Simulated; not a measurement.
# DyH2, CAM-B3LYP: a self-consistent calculation at fixed positions

Program: an electronic-structure code (development build), plane waves with its own PAW datasets. The cell is a known structure type with other elements put in, at an estimated volume. It was generated, and needn't be a real material.

## Input

Lengths are in Å, energies in eV and positions fractional. Keys for the starting density, mixing and convergence are left out.

```yaml
crystal:
  lattice:
    - [0.0, 2.600851, 2.600851]
    - [2.600851, 0.0, 2.600851]
    - [2.600851, 2.600851, 0.0]
  atoms:
    - { symbol: Dy, position: [0.0, 0.0, 0.0] }
    - { symbol: H, position: [0.25, 0.25, 0.25] }
    - { symbol: H, position: [0.75, 0.75, 0.75] }
kpoints:
  mp_grid: { grid: [4, 4, 4], shift: [0, 0, 0] }
magnetization:
  spin_polarized: false
scf:
  occupations: { method: fermi_dirac, width: 0.018 }
hamiltonian:
  pseudopotentials: { kind: paw }
  xc: cam_b3lyp
basis:
  ecutwfc: 420
```

## Result

The hybrid ran on the mesh above. Its free energy and density were then corrected to a 6×6×6 mesh, by adding the change that a BLYP run showed between the two meshes.

- Free energy: -10658.7076 eV per cell, -3552.9025 eV per atom (its zero depends on the PAW datasets)
- Valence electrons: 22
- Spin: not polarised

Electrons near each atom are the smooth valence density's integral over a sphere (radii in Å: Dy 1.40, H 0.66). The spheres may overlap, only waves up to 11 Å⁻¹ are summed, and the values aren't ionic charges.

| Atom | Electrons |
|---|---|
| Dy 1 | 18.01 |
| H 2 | 0.73 |
| H 3 | 0.73 |

Long-wave Fourier components of the smooth valence density, as its integral over the cell times exp(-iG·r), in electrons:

| h k l | d, Å | Re | Im |
|---|---|---|---|
| 0 0 1 | 3.003 | 12.9 | 0.00 |
| 0 1 0 | 3.003 | 12.8 | 0.00 |
| 1 0 0 | 3.003 | 12.9 | 0.00 |
| 1 1 1 | 3.003 | 12.9 | 0.00 |
| 0 1 1 | 2.601 | 9.98 | 0.00 |
| 1 0 1 | 2.601 | 9.98 | 0.00 |
| 1 1 0 | 2.601 | 9.98 | 0.00 |
| 0 1 -1 | 1.839 | 8.79 | 0.00 |
| 1 0 -1 | 1.839 | 8.79 | 0.00 |
| 1 1 2 | 1.839 | 8.79 | 0.00 |
| 1 2 1 | 1.839 | 8.79 | 0.00 |
| 1 -1 0 | 1.839 | 8.79 | 0.00 |
| 2 1 1 | 1.839 | 8.79 | 0.00 |
| 0 1 2 | 1.568 | 6.08 | 0.00 |

This state isn't known to be the ground state.
